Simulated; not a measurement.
# O8H4F2Cs2, a composed functional: a self-consistent calculation at fixed positions

Program: an electronic-structure code (development build), plane waves with its own PAW datasets. The cell is a known structure type with other elements put in, at an estimated volume. It was generated, and needn't be a real material.

## Input

Lengths are in Å, energies in eV and positions fractional. Keys for the starting density, mixing and convergence are left out.

```yaml
crystal:
  lattice:
    - [7.702324, 0.0, 0.0]
    - [0.0, 6.213844, 0.0]
    - [-1.446795, 0.0, 4.525213]
  atoms:
    - { symbol: O, position: [0.3222, 0.75, 0.8447] }
    - { symbol: O, position: [0.6778, 0.25, 0.1553] }
    - { symbol: H, position: [0.348, 0.75, 0.195] }
    - { symbol: H, position: [0.652, 0.25, 0.805] }
    - { symbol: F, position: [0.237, 0.75, 0.5293] }
    - { symbol: F, position: [0.763, 0.25, 0.4707] }
    - { symbol: O, position: [0.3898, 0.75, 0.3874] }
    - { symbol: O, position: [0.6102, 0.25, 0.6126] }
    - { symbol: H, position: [0.0, 0.5, 0.5] }
    - { symbol: H, position: [0.0, 0.0, 0.5] }
    - { symbol: O, position: [0.1266, 0.554, 0.4178] }
    - { symbol: O, position: [0.8734, 0.054, 0.5822] }
    - { symbol: O, position: [0.8734, 0.446, 0.5822] }
    - { symbol: O, position: [0.1266, 0.946, 0.4178] }
    - { symbol: Cs, position: [0.26569, 0.25, 0.0354] }
    - { symbol: Cs, position: [0.73431, 0.75, 0.9646] }
kpoints:
  mp_grid: { grid: [3, 3, 4], shift: [0.0, 0.5, 0.5] }
magnetization:
  spin_polarized: false
scf:
  occupations: { method: fermi_dirac }
  lower_state_search: "off"
hamiltonian:
  pseudopotentials: { kind: paw }
  xc: { exchange: r2scan, correlation: pbesol }
basis:
  ecutwfc: 500
```

## Result

- Free energy: -17597.8857 eV per cell, -1099.8679 eV per atom (its zero depends on the PAW datasets)
- Energy extrapolated to zero smearing: -17597.8797 eV per cell
- Valence electrons: 84
- k-points at the start of the run: 12
- Spin: not polarised

Electrons near each atom are the smooth valence density's integral over a sphere (radii in Å: O 0.95, H 0.66, F 0.96, Cs 1.40). The spheres may overlap, only waves up to 11 Å⁻¹ are summed, and the values aren't ionic charges.

| Atom | Electrons |
|---|---|
| O 1 | 5.61 |
| O 2 | 5.61 |
| H 3 | 1.36 |
| H 4 | 1.36 |
| F 5 | 6.97 |
| F 6 | 6.97 |
| O 7 | 5.91 |
| O 8 | 5.91 |
| H 9 | 0.83 |
| H 10 | 0.83 |
| O 11 | 5.68 |
| O 12 | 5.68 |
| O 13 | 5.68 |
| O 14 | 5.68 |
| Cs 15 | 6.70 |
| Cs 16 | 6.70 |

Long-wave Fourier components of the smooth valence density, as its integral over the cell times exp(-iG·r), in electrons:

| h k l | d, Å | Re | Im |
|---|---|---|---|
| 1 0 0 | 7.337 | 2.46 | 0.00 |
| 1 1 0 | 4.742 | 23.4 | 0.00 |
| 1 -1 0 | 4.742 | -23.4 | 0.00 |
| 0 0 1 | 4.525 | -22.6 | 0.00 |
| 1 0 -1 | 4.514 | -7.43 | 0.00 |
| 2 0 0 | 3.668 | -22.7 | 0.00 |
| 0 1 1 | 3.658 | -1.08 | 0.00 |
| 0 1 -1 | 3.658 | 1.08 | 0.00 |
| 1 1 -1 | 3.652 | -22.6 | 0.00 |
| 1 -1 -1 | 3.652 | 22.6 | 0.00 |
| 1 0 1 | 3.415 | -15.2 | 0.00 |
| 2 0 -1 | 3.401 | 5.14 | 0.00 |
| 2 1 0 | 3.159 | -8.24 | 0.00 |
| 2 -1 0 | 3.159 | 8.24 | 0.00 |

This state isn't known to be the ground state.
